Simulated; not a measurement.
# Fe2F5, a composed functional: a self-consistent calculation at fixed positions

Program: an electronic-structure code (development build), plane waves with its own PAW datasets. The cell is a crystal's, with a point defect. It was generated, and needn't be a real material.

## Input

Lengths are in Å, energies in eV and positions fractional. Keys for the starting density, mixing and convergence are left out.

```yaml
crystal:
  lattice:
    - [4.924777, 0.023311, -0.110849]
    - [-2.552085, 1.459208, 4.603034]
    - [2.442201, -4.346035, -0.073643]
  atoms:
    - { symbol: Fe, position: [0.983171, 0.037788, 0.985985] }
    - { symbol: Fe, position: [0.485898, 0.530635, 0.468168] }
    - { symbol: F, position: [0.113649, 0.229694, 0.761266] }
    - { symbol: F, position: [0.755637, 0.237253, 0.359891] }
    - { symbol: F, position: [0.344864, 0.254028, 0.126847] }
    - { symbol: F, position: [0.280065, 0.737245, 0.621311] }
    - { symbol: F, position: [0.642138, 0.758357, 0.90577] }
kpoints:
  mp_grid: { grid: [5, 4, 4], shift: [0.5, 0.0, 0.5] }
magnetization:
  spin_polarized: false
scf:
  occupations: { method: fermi_dirac }
  lower_state_search: "off"
hamiltonian:
  pseudopotentials: { kind: paw }
  xc: { exchange: { rpw86: 0.27, pbe: 0.73 }, correlation: lda }
total_charge: 2
basis:
  ecutwfc: 420
```

## Result

- Free energy: -13130.2174 eV per cell, -1875.7453 eV per atom (its zero depends on the PAW datasets)
- Energy extrapolated to zero smearing: -13129.9491 eV per cell
- Valence electrons: 65
- k-points at the start of the run: 40
- Spin: not polarised

Electrons near each atom are the smooth valence density's integral over a sphere (radii in Å: Fe 1.40, F 0.96). The spheres may overlap, only waves up to 11 Å⁻¹ are summed, and the values aren't ionic charges.

| Atom | Electrons |
|---|---|
| Fe 1 | 17.56 |
| Fe 2 | 16.41 |
| F 3 | 6.71 |
| F 4 | 6.59 |
| F 5 | 6.64 |
| F 6 | 6.76 |
| F 7 | 6.63 |

Long-wave Fourier components of the smooth valence density, as its integral over the cell times exp(-iG·r), in electrons:

| h k l | d, Å | Re | Im |
|---|---|---|---|
| 0 1 0 | 4.538 | 0.82 | -6.90 |
| 0 0 1 | 4.140 | 1.68 | 3.21 |
| 1 -1 1 | 4.122 | 6.83 | 3.24 |
| 1 0 0 | 4.063 | -3.64 | -3.97 |
| 1 -1 0 | 3.695 | 25.2 | 14.5 |
| 0 1 -1 | 3.684 | 33.3 | -9.02 |
| 1 0 1 | 3.549 | 24.9 | 10.1 |
| 1 -2 1 | 2.717 | 14.3 | 12.5 |
| 0 1 1 | 2.671 | 12.1 | -1.36 |
| 1 1 0 | 2.626 | 19.5 | -6.91 |
| 1 0 -1 | 2.512 | 11.3 | -3.58 |
| 1 -1 2 | 2.491 | 9.57 | 9.06 |
| 2 -1 1 | 2.461 | 0.64 | 17.1 |
| 1 -2 0 | 2.337 | 3.07 | 5.14 |

This state isn't known to be the ground state.
